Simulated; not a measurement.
# P6Au4, r2SCAN: a self-consistent calculation at fixed positions

Program: an electronic-structure code (development build), plane waves with its own PAW datasets. The cell is a crystal's, with a point defect. It was generated, and needn't be a real material. It carries a charge of -1 e.

## Input

Lengths are in Å, energies in eV and positions fractional. Keys for the starting density, mixing and convergence are left out.

```yaml
crystal:
  lattice:
    - [5.850024, -0.060232, -0.02055]
    - [2.99918, -7.199554, -0.013885]
    - [1.486852, -0.017367, -4.412051]
  atoms:
    - { symbol: P, position: [0.115053, 0.77579, 0.011447] }
    - { symbol: Au, position: [0.901159, 0.221284, 0.000708] }
    - { symbol: Au, position: [0.490952, 0.497445, 0.514828] }
    - { symbol: Au, position: [0.00562, 0.501058, 0.510495] }
    - { symbol: P, position: [0.683627, 0.003774, 0.530346] }
    - { symbol: P, position: [0.321422, 0.000665, 0.459051] }
    - { symbol: P, position: [0.561162, 0.236616, 0.807053] }
    - { symbol: P, position: [0.200249, 0.241732, 0.161594] }
    - { symbol: Au, position: [0.440112, 0.7503, 0.179905] }
    - { symbol: P, position: [0.795315, 0.765622, 0.81321] }
kpoints:
  mp_grid: { grid: [4, 3, 4], shift: [0.5, 0.5, 0.0] }
magnetization:
  spin_polarized: false
scf:
  occupations: { method: fermi_dirac }
  lower_state_search: "off"
hamiltonian:
  pseudopotentials: { kind: paw }
  xc: r2scan
total_charge: -1
basis:
  ecutwfc: 500
```

## Result

- Free energy: -57193.8106 eV per cell, -5719.3811 eV per atom (its zero depends on the PAW datasets)
- Energy extrapolated to zero smearing: -57193.7456 eV per cell
- Valence electrons: 107
- k-points at the start of the run: 24
- Spin: not polarised

Electrons near each atom are the smooth valence density's integral over a sphere (radii in Å: P 1.39, Au 1.40). The spheres may overlap, only waves up to 11 Å⁻¹ are summed, and the values aren't ionic charges.

| Atom | Electrons |
|---|---|
| P 1 | 4.64 |
| Au 2 | 18.13 |
| Au 3 | 18.21 |
| Au 4 | 18.03 |
| P 5 | 4.99 |
| P 6 | 4.95 |
| P 7 | 5.22 |
| P 8 | 5.24 |
| Au 9 | 18.59 |
| P 10 | 5.13 |

Long-wave Fourier components of the smooth valence density, as the integral over the cell of the density times exp(-iG·r), in electrons:

| h k l | d, Å | Re | Im |
|---|---|---|---|
| 0 1 0 | 7.168 | -21.6 | -0.05 |
| 1 1 0 | 5.198 | 11.7 | -18.4 |
| 1 0 0 | 5.132 | -3.23 | 1.00 |
| 0 0 1 | 4.407 | -7.54 | -8.56 |
| 1 1 1 | 4.015 | -2.54 | -18.6 |
| 1 0 1 | 3.982 | -1.26 | 14.6 |
| 0 1 1 | 3.756 | 36.2 | -8.34 |
| 0 1 -1 | 3.753 | 15.3 | -4.14 |
| 1 2 0 | 3.652 | 2.14 | -6.46 |
| 0 2 0 | 3.584 | -3.56 | -3.98 |
| 1 -1 0 | 3.584 | -10.4 | 21.4 |
| 1 2 1 | 3.164 | 5.31 | -13.7 |
| 1 -1 1 | 3.116 | 6.47 | 16.7 |
| 1 1 -1 | 2.949 | 24.5 | -9.34 |

This state isn't known to be the ground state.
